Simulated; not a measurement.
# Nd2Fe4, ωPBEh: a self-consistent calculation at fixed positions

Program: an electronic-structure code (development build), plane waves with its own PAW datasets. The cell is a known structure type with other elements put in, at an estimated volume. It was generated, and needn't be a real material.

## Input

Lengths are in Å, energies in eV and positions fractional. Keys for the starting density, mixing and convergence are left out.

```yaml
crystal:
  lattice:
    - [0.0, 3.678058, 3.678058]
    - [3.678058, 0.0, 3.678058]
    - [3.678058, 3.678058, 0.0]
  atoms:
    - { symbol: Nd, position: [0.0, 0.0, 0.0] }
    - { symbol: Nd, position: [0.25, 0.25, 0.25] }
    - { symbol: Fe, position: [0.625, 0.625, 0.625] }
    - { symbol: Fe, position: [0.125, 0.625, 0.625] }
    - { symbol: Fe, position: [0.625, 0.625, 0.125] }
    - { symbol: Fe, position: [0.625, 0.125, 0.625] }
kpoints:
  mp_grid: { grid: [3, 3, 3], shift: [0, 0, 0] }
magnetization:
  spin_polarized: false
scf:
  occupations: { method: methfessel_paxton, width: 0.2041 }
hamiltonian:
  pseudopotentials: { kind: paw }
  xc: wpbeh
basis:
  ecutwfc: 420
```

## Result

The hybrid ran on the mesh above. Its free energy and density were then corrected to a 4×4×4 mesh, by adding the change that a PBE run showed between the two meshes.

- Free energy: -32560.3420 eV per cell, -5426.7237 eV per atom (its zero depends on the PAW datasets)
- Valence electrons: 92
- k-points at the start of the run: 4
- Spin: not polarised

Electrons near each atom are the smooth valence density's integral over a sphere (radii in Å: Nd 1.40, Fe 1.40). The spheres may overlap, only waves up to 11 Å⁻¹ are summed, and the values aren't ionic charges.

| Atom | Electrons |
|---|---|
| Nd 1 | 11.59 |
| Nd 2 | 11.59 |
| Fe 3 | 15.74 |
| Fe 4 | 15.74 |
| Fe 5 | 15.74 |
| Fe 6 | 15.74 |

Long-wave Fourier components of the smooth valence density, as its integral over the cell times exp(-iG·r), in electrons:

| h k l | d, Å | Re | Im |
|---|---|---|---|
| 0 0 1 | 4.247 | -9.82 | 9.82 |
| 0 1 0 | 4.247 | -9.82 | 9.82 |
| 1 0 0 | 4.247 | -9.82 | 9.82 |
| 1 1 1 | 4.247 | -9.82 | -9.82 |
| 0 1 -1 | 2.601 | 10.3 | 0.00 |
| 1 0 -1 | 2.601 | 10.3 | 0.00 |
| 1 1 2 | 2.601 | 10.3 | 0.00 |
| 1 -1 0 | 2.601 | 10.3 | 0.00 |
| 1 2 1 | 2.601 | 10.3 | 0.00 |
| 2 1 1 | 2.601 | 10.3 | 0.00 |
| 0 1 2 | 2.218 | 16.9 | 16.9 |
| 0 2 1 | 2.218 | 16.9 | 16.9 |
| 1 0 2 | 2.218 | 16.9 | 16.9 |
| 1 1 -1 | 2.218 | 16.9 | -16.9 |

This state isn't known to be the ground state.
